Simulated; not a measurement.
# S8Sm6, PBE: a self-consistent calculation at fixed positions

Program: an electronic-structure code (development build), plane waves with its own PAW datasets. The cell matches entry 4031657 of the Crystallography Open Database, at 0.988 times its volume per atom.

## Input

Lengths are in Å, energies in eV and positions fractional. Keys for the starting density, mixing and convergence are left out.

```yaml
crystal:
  lattice:
    - [-4.232738, 4.232738, 4.232738]
    - [4.232738, -4.232738, 4.232738]
    - [4.232738, 4.232738, -4.232738]
  atoms:
    - { symbol: S, position: [0.144, 0.144, 0.144] }
    - { symbol: S, position: [0.856, 0.5, 0.0] }
    - { symbol: S, position: [0.5, 0.0, 0.356] }
    - { symbol: S, position: [0.0, 0.856, 0.5] }
    - { symbol: S, position: [0.356, 0.5, 0.0] }
    - { symbol: S, position: [0.644, 0.644, 0.644] }
    - { symbol: S, position: [0.0, 0.356, 0.5] }
    - { symbol: S, position: [0.5, 0.0, 0.856] }
    - { symbol: Sm, position: [0.25, 0.625, 0.375] }
    - { symbol: Sm, position: [0.375, 0.25, 0.625] }
    - { symbol: Sm, position: [0.75, 0.875, 0.125] }
    - { symbol: Sm, position: [0.125, 0.75, 0.875] }
    - { symbol: Sm, position: [0.625, 0.375, 0.25] }
    - { symbol: Sm, position: [0.875, 0.125, 0.75] }
kpoints:
  mp_grid: { grid: [3, 3, 3], shift: [0.0, 0.0, 0.0] }
magnetization:
  spin_polarized: false
scf:
  occupations: { method: fermi_dirac }
  lower_state_search: "off"
hamiltonian:
  pseudopotentials: { kind: paw }
  xc: pbe
basis:
  ecutwfc: 420
```

## Result

- Free energy: -56686.4751 eV per cell, -4049.0339 eV per atom (its zero depends on the PAW datasets)
- Energy extrapolated to zero smearing: -56684.1108 eV per cell
- Valence electrons: 144
- k-points at the start of the run: 4
- Spin: not polarised

Electrons near each atom are the smooth valence density's integral over a sphere (radii in Å: S 1.32, Sm 1.40). The spheres may overlap, only waves up to 11 Å⁻¹ are summed, and the values aren't ionic charges.

| Atom | Electrons |
|---|---|
| S 1 | 5.39 |
| S 2 | 5.39 |
| S 3 | 5.39 |
| S 4 | 5.39 |
| S 5 | 5.39 |
| S 6 | 5.39 |
| S 7 | 5.39 |
| S 8 | 5.39 |
| Sm 9 | 13.68 |
| Sm 10 | 13.68 |
| Sm 11 | 13.68 |
| Sm 12 | 13.68 |
| Sm 13 | 13.68 |
| Sm 14 | 13.68 |

Long-wave Fourier components of the smooth valence density, as its integral over the cell times exp(-iG·r), in electrons:

| h k l | d, Å | Re | Im |
|---|---|---|---|
| 0 1 1 | 3.456 | 11.5 | 21.3 |
| 0 1 -2 | 3.456 | 11.5 | 21.3 |
| 0 2 -1 | 3.456 | -11.5 | 21.3 |
| 1 0 1 | 3.456 | 11.5 | 21.3 |
| 1 0 -2 | 3.456 | -11.5 | -21.3 |
| 1 1 0 | 3.456 | 11.5 | 21.3 |
| 1 1 -2 | 3.456 | -11.5 | -21.3 |
| 1 -2 0 | 3.456 | 11.5 | 21.3 |
| 1 -2 1 | 3.456 | -11.5 | -21.3 |
| 2 0 -1 | 3.456 | 11.5 | -21.3 |
| 2 -1 0 | 3.456 | -11.5 | 21.3 |
| 2 -1 -1 | 3.456 | -11.5 | 21.3 |
| 0 0 2 | 2.993 | -9.06 | 0.00 |
| 0 2 0 | 2.993 | -9.06 | 0.00 |

This state isn't known to be the ground state.
